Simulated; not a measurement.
# Ge2, r2SCAN: a self-consistent calculation at fixed positions

Program: an electronic-structure code (development build), plane waves with its own PAW datasets. The system is an isolated atom, molecule or cluster in a periodic box.

## Input

Lengths are in Å, energies in eV and positions fractional. Keys for the starting density, mixing and convergence are left out.

```yaml
crystal:
  lattice:
    - [11.82385, 0.0, 0.0]
    - [0.0, 12.659443, 0.0]
    - [0.0, 0.0, 10.470502]
  atoms:
    - { symbol: Ge, position: [0.549848748, 0.587439359, 0.476863986], spin: 3.0 }
    - { symbol: Ge, position: [0.450151252, 0.412560641, 0.523136014] }
kpoints:
  mp_grid: { grid: [1, 1, 1], shift: [0.0, 0.0, 0.0] }
magnetization:
  spin_polarized: true
scf:
  occupations: { method: gaussian, width: 0.0785 }
hamiltonian:
  pseudopotentials: { kind: paw }
  xc: r2scan
basis:
  ecutwfc: 500
total_charge: 1
```

## Result

- Free energy: -8595.4810 eV per cell, -4297.7405 eV per atom (its zero depends on the PAW datasets)
- Energy extrapolated to zero smearing: -8595.4810 eV per cell
- Valence electrons: 27
- k-points at the start of the run: 1
- Spin: collinear
- Total spin moment of the cell: about 3.0 μB

Electrons near each atom are the smooth valence density's integral over a sphere (radii in Å: Ge 1.40). The spheres may overlap, only waves up to 11 Å⁻¹ are summed, and the values aren't ionic charges. The spin moments are the program's own, from other spheres that don't overlap.

| Atom | Electrons | Spin moment, μB |
|---|---|---|
| Ge 1 | 12.32 | 0.56 |
| Ge 2 | 12.32 | 0.56 |

Long-wave Fourier components of the smooth valence density, as its integral over the cell times exp(-iG·r), in electrons:

| h k l | d, Å | Re | Im |
|---|---|---|---|
| 0 1 0 | 12.659 | -22.6 | 0.00 |
| 1 0 0 | 11.824 | -25.0 | 0.00 |
| 0 0 1 | 10.470 | -25.8 | 0.00 |
| 1 1 0 | 8.641 | 16.9 | 0.00 |
| 1 -1 0 | 8.641 | 25.0 | 0.00 |
| 0 1 1 | 8.068 | 23.5 | 0.00 |
| 0 1 -1 | 8.068 | 19.7 | 0.00 |
| 1 0 1 | 7.839 | 25.0 | 0.00 |
| 1 0 -1 | 7.839 | 22.8 | 0.00 |
| 1 1 1 | 6.665 | -18.8 | 0.00 |
| 1 1 -1 | 6.665 | -13.4 | 0.00 |
| 1 -1 1 | 6.665 | -23.1 | 0.00 |
| 1 -1 -1 | 6.665 | -24.7 | 0.00 |
| 0 2 0 | 6.330 | 11.4 | 0.00 |

This state isn't known to be the ground state.
